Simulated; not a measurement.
# F8Rb4As2Li2, r2SCAN: a self-consistent calculation at fixed positions

Program: an electronic-structure code (development build), plane waves with its own PAW datasets. The cell is a known structure type with other elements put in, then strained and with its atoms displaced. It was generated, and needn't be a real material.

## Input

Lengths are in Å, energies in eV and positions fractional. Keys for the starting density, mixing and convergence are left out.

```yaml
crystal:
  lattice:
    - [6.135815, -0.001343, 0.04004]
    - [3.069285, -5.910588, 0.065526]
    - [-0.055032, 0.060979, -8.31582]
  atoms:
    - { symbol: F, position: [0.37727, 0.269048, 0.368506] }
    - { symbol: F, position: [0.660685, 0.711065, 0.854313] }
    - { symbol: Rb, position: [0.402371, 0.189821, 0.991657] }
    - { symbol: Rb, position: [0.611219, 0.797793, 0.495545] }
    - { symbol: F, position: [0.159117, 0.663999, 0.522246] }
    - { symbol: F, position: [0.832808, 0.343035, 0.015605] }
    - { symbol: As, position: [0.298106, 0.41169, 0.536411] }
    - { symbol: As, position: [0.693919, 0.62208, 0.052429] }
    - { symbol: Li, position: [0.812049, 0.387519, 0.769136] }
    - { symbol: Li, position: [0.198285, 0.598636, 0.265969] }
    - { symbol: F, position: [0.125663, 0.297046, 0.652934] }
    - { symbol: F, position: [0.882677, 0.670492, 0.163356] }
    - { symbol: F, position: [0.595379, 0.317336, 0.641835] }
    - { symbol: F, position: [0.410856, 0.688936, 0.14233] }
    - { symbol: Rb, position: [0.963403, 0.11758, 0.356216] }
    - { symbol: Rb, position: [0.066251, 0.863521, 0.844821] }
kpoints:
  mp_grid: { grid: [4, 3, 2], shift: [0.0, 0.0, 0.0] }
magnetization:
  spin_polarized: false
scf:
  occupations: { method: fermi_dirac }
  lower_state_search: "off"
hamiltonian:
  pseudopotentials: { kind: paw }
  xc: r2scan
basis:
  ecutwfc: 500
```

## Result

- Free energy: -29721.2309 eV per cell, -1857.5769 eV per atom (its zero depends on the PAW datasets)
- Energy extrapolated to zero smearing: -29721.1358 eV per cell
- Valence electrons: 128
- k-points at the start of the run: 14
- Spin: not polarised

Electrons near each atom are the smooth valence density's integral over a sphere (radii in Å: F 0.96, Rb 1.40, As 1.40, Li 1.40). The spheres may overlap, only waves up to 11 Å⁻¹ are summed, and the values aren't ionic charges.

| Atom | Electrons |
|---|---|
| F 1 | 6.92 |
| F 2 | 6.84 |
| Rb 3 | 7.48 |
| Rb 4 | 7.49 |
| F 5 | 7.09 |
| F 6 | 6.86 |
| As 7 | 17.53 |
| As 8 | 17.08 |
| Li 9 | 3.29 |
| Li 10 | 3.12 |
| F 11 | 6.78 |
| F 12 | 6.93 |
| F 13 | 6.79 |
| F 14 | 6.83 |
| Rb 15 | 7.49 |
| Rb 16 | 7.49 |

Long-wave Fourier components of the smooth valence density, as its integral over the cell times exp(-iG·r), in electrons:

| h k l | d, Å | Re | Im |
|---|---|---|---|
| 0 0 1 | 8.315 | -1.65 | -0.38 |
| 0 1 0 | 5.909 | -29.7 | 2.22 |
| 1 1 0 | 5.446 | -9.98 | -0.59 |
| 1 0 0 | 5.445 | -7.47 | 0.17 |
| 0 1 -1 | 4.851 | -7.63 | 18.4 |
| 0 1 1 | 4.783 | 9.27 | 19.4 |
| 1 1 -1 | 4.595 | 0.32 | -32.6 |
| 1 0 -1 | 4.565 | -2.22 | 28.9 |
| 1 0 1 | 4.545 | 0.63 | 31.1 |
| 1 1 1 | 4.518 | -4.11 | -29.9 |
| 0 0 2 | 4.157 | 25.7 | -13.7 |
| 0 1 -2 | 3.425 | -14.8 | -23.2 |
| 0 1 2 | 3.376 | -10.5 | 21.3 |
| 1 1 -2 | 3.335 | -6.45 | -0.97 |

This state isn't known to be the ground state.
